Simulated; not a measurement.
# Zn2Tl4, PBE: a self-consistent calculation at fixed positions

Program: an electronic-structure code (development build), plane waves with its own PAW datasets. The cell is a known structure type with other elements put in, then strained and with its atoms displaced. It was generated, and needn't be a real material.

## Input

Lengths are in Å, energies in eV and positions fractional. Keys for the starting density, mixing and convergence are left out.

```yaml
crystal:
  lattice:
    - [0.011511, -0.087083, 5.474983]
    - [3.544075, -3.560629, 2.801402]
    - [3.548424, 3.576489, -2.786478]
  atoms:
    - { symbol: Zn, position: [0.243325, 0.984736, 0.969303] }
    - { symbol: Zn, position: [0.747629, 0.022595, 0.004142] }
    - { symbol: Tl, position: [0.663317, 0.488501, 0.80804] }
    - { symbol: Tl, position: [0.147937, 0.203423, 0.512381] }
    - { symbol: Tl, position: [0.346228, 0.478197, 0.17808] }
    - { symbol: Tl, position: [0.84994, 0.814403, 0.523792] }
kpoints:
  mp_grid: { grid: [4, 4, 4], shift: [0.0, 0.0, 0.5] }
magnetization:
  spin_polarized: false
scf:
  occupations: { method: fermi_dirac }
  lower_state_search: "off"
hamiltonian:
  pseudopotentials: { kind: paw }
  xc: pbe
basis:
  ecutwfc: 420
```

## Result

- Free energy: -52413.6723 eV per cell, -8735.6121 eV per atom (its zero depends on the PAW datasets)
- Energy extrapolated to zero smearing: -52413.6366 eV per cell
- Valence electrons: 76
- k-points at the start of the run: 32
- Spin: not polarised

Electrons near each atom are the smooth valence density's integral over a sphere (radii in Å: Zn 1.40, Tl 1.40). The spheres may overlap, only waves up to 11 Å⁻¹ are summed, and the values aren't ionic charges.

| Atom | Electrons |
|---|---|
| Zn 1 | 11.18 |
| Zn 2 | 11.18 |
| Tl 3 | 11.31 |
| Tl 4 | 11.32 |
| Tl 5 | 11.31 |
| Tl 6 | 11.33 |

Long-wave Fourier components of the smooth valence density, as its integral over the cell times exp(-iG·r), in electrons:

| h k l | d, Å | Re | Im |
|---|---|---|---|
| 0 0 1 | 5.011 | 8.45 | 4.35 |
| 0 1 0 | 4.988 | 7.38 | -2.95 |
| 1 1 -1 | 4.391 | 0.49 | 0.33 |
| 1 1 0 | 4.342 | 1.89 | 1.24 |
| 1 0 -1 | 4.324 | -2.02 | -1.91 |
| 1 0 0 | 4.257 | 1.18 | 0.38 |
| 0 1 1 | 3.546 | 5.00 | 1.09 |
| 0 1 -1 | 3.524 | 7.31 | -2.60 |
| 1 1 -2 | 2.770 | -21.3 | -0.98 |
| 1 2 -1 | 2.767 | 21.9 | 0.91 |
| 1 2 0 | 2.760 | -14.1 | 0.13 |
| 1 0 -2 | 2.758 | 15.5 | 0.56 |
| 2 1 -1 | 2.736 | 8.87 | 1.68 |
| 1 1 1 | 2.733 | 22.4 | 0.75 |

This state isn't known to be the ground state.
